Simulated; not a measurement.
# Pd8Bi8, PBEsol: a self-consistent calculation at fixed positions

Program: an electronic-structure code (development build), plane waves with its own PAW datasets. The cell matches entry 9012856 of the Crystallography Open Database, at 1.041 times its volume per atom.

## Input

Lengths are in Å, energies in eV and positions fractional. Keys for the starting density, mixing and convergence are left out.

```yaml
crystal:
  lattice:
    - [4.41161899, 3.64957983, 0.0]
    - [4.41161899, -3.64957983, 0.0]
    - [0.0, 0.0, -10.80433712]
  atoms:
    - { symbol: Pd, position: [0.108, 0.892, 0.725] }
    - { symbol: Pd, position: [0.892, 0.108, 0.225] }
    - { symbol: Pd, position: [0.65, 0.35, 0.725] }
    - { symbol: Pd, position: [0.35, 0.65, 0.225] }
    - { symbol: Pd, position: [0.399, 0.149, 0.553] }
    - { symbol: Pd, position: [0.601, 0.851, 0.053] }
    - { symbol: Pd, position: [0.851, 0.601, 0.553] }
    - { symbol: Pd, position: [0.149, 0.399, 0.053] }
    - { symbol: Bi, position: [0.108, 0.892, 0.0] }
    - { symbol: Bi, position: [0.892, 0.108, 0.5] }
    - { symbol: Bi, position: [0.65, 0.35, 0.0] }
    - { symbol: Bi, position: [0.35, 0.65, 0.5] }
    - { symbol: Bi, position: [0.399, 0.149, 0.278] }
    - { symbol: Bi, position: [0.601, 0.851, 0.778] }
    - { symbol: Bi, position: [0.851, 0.601, 0.278] }
    - { symbol: Bi, position: [0.149, 0.399, 0.778] }
kpoints:
  mp_grid: { grid: [3, 3, 2], shift: [0.0, 0.0, 0.0] }
magnetization:
  spin_polarized: false
scf:
  occupations: { method: gaussian, width: 0.0305 }
hamiltonian:
  pseudopotentials: { kind: paw }
  xc: pbesol
basis:
  ecutwfc: 420
```

## Result

- Free energy: -153193.7202 eV per cell, -9574.6075 eV per atom (its zero depends on the PAW datasets)
- Energy extrapolated to zero smearing: -153193.7195 eV per cell
- Valence electrons: 264
- k-points at the start of the run: 8
- Spin: not polarised

Electrons near each atom are the smooth valence density's integral over a sphere (radii in Å: Pd 1.40, Bi 1.40). The spheres may overlap, only waves up to 11 Å⁻¹ are summed, and the values aren't ionic charges.

| Atom | Electrons |
|---|---|
| Pd 1 | 17.28 |
| Pd 2 | 17.28 |
| Pd 3 | 17.30 |
| Pd 4 | 17.30 |
| Pd 5 | 17.28 |
| Pd 6 | 17.28 |
| Pd 7 | 17.28 |
| Pd 8 | 17.28 |
| Bi 9 | 12.82 |
| Bi 10 | 12.82 |
| Bi 11 | 12.80 |
| Bi 12 | 12.80 |
| Bi 13 | 12.80 |
| Bi 14 | 12.80 |
| Bi 15 | 12.80 |
| Bi 16 | 12.80 |

Long-wave Fourier components of the smooth valence density, as its integral over the cell times exp(-iG·r), in electrons:

| h k l | d, Å | Re | Im |
|---|---|---|---|
| 1 0 0 | 5.624 | -1.23 | 0.00 |
| 0 1 0 | 5.624 | -1.23 | 0.00 |
| 0 0 2 | 5.402 | -7.35 | -41.3 |
| 0 1 1 | 4.989 | 2.76 | 3.68 |
| 0 1 -1 | 4.989 | -2.76 | 3.68 |
| 1 0 1 | 4.989 | -2.76 | -3.68 |
| 1 0 -1 | 4.989 | 2.76 | -3.68 |
| 1 1 0 | 4.412 | 4.57 | 0.00 |
| 0 1 2 | 3.896 | -1.86 | 0.56 |
| 0 1 -2 | 3.896 | -1.86 | -0.56 |
| 1 0 2 | 3.896 | -1.86 | 0.56 |
| 1 0 -2 | 3.896 | -1.86 | -0.56 |
| 1 -1 0 | 3.650 | -4.43 | 0.00 |
| 1 -1 1 | 3.458 | 30.4 | 28.0 |

This state isn't known to be the ground state.
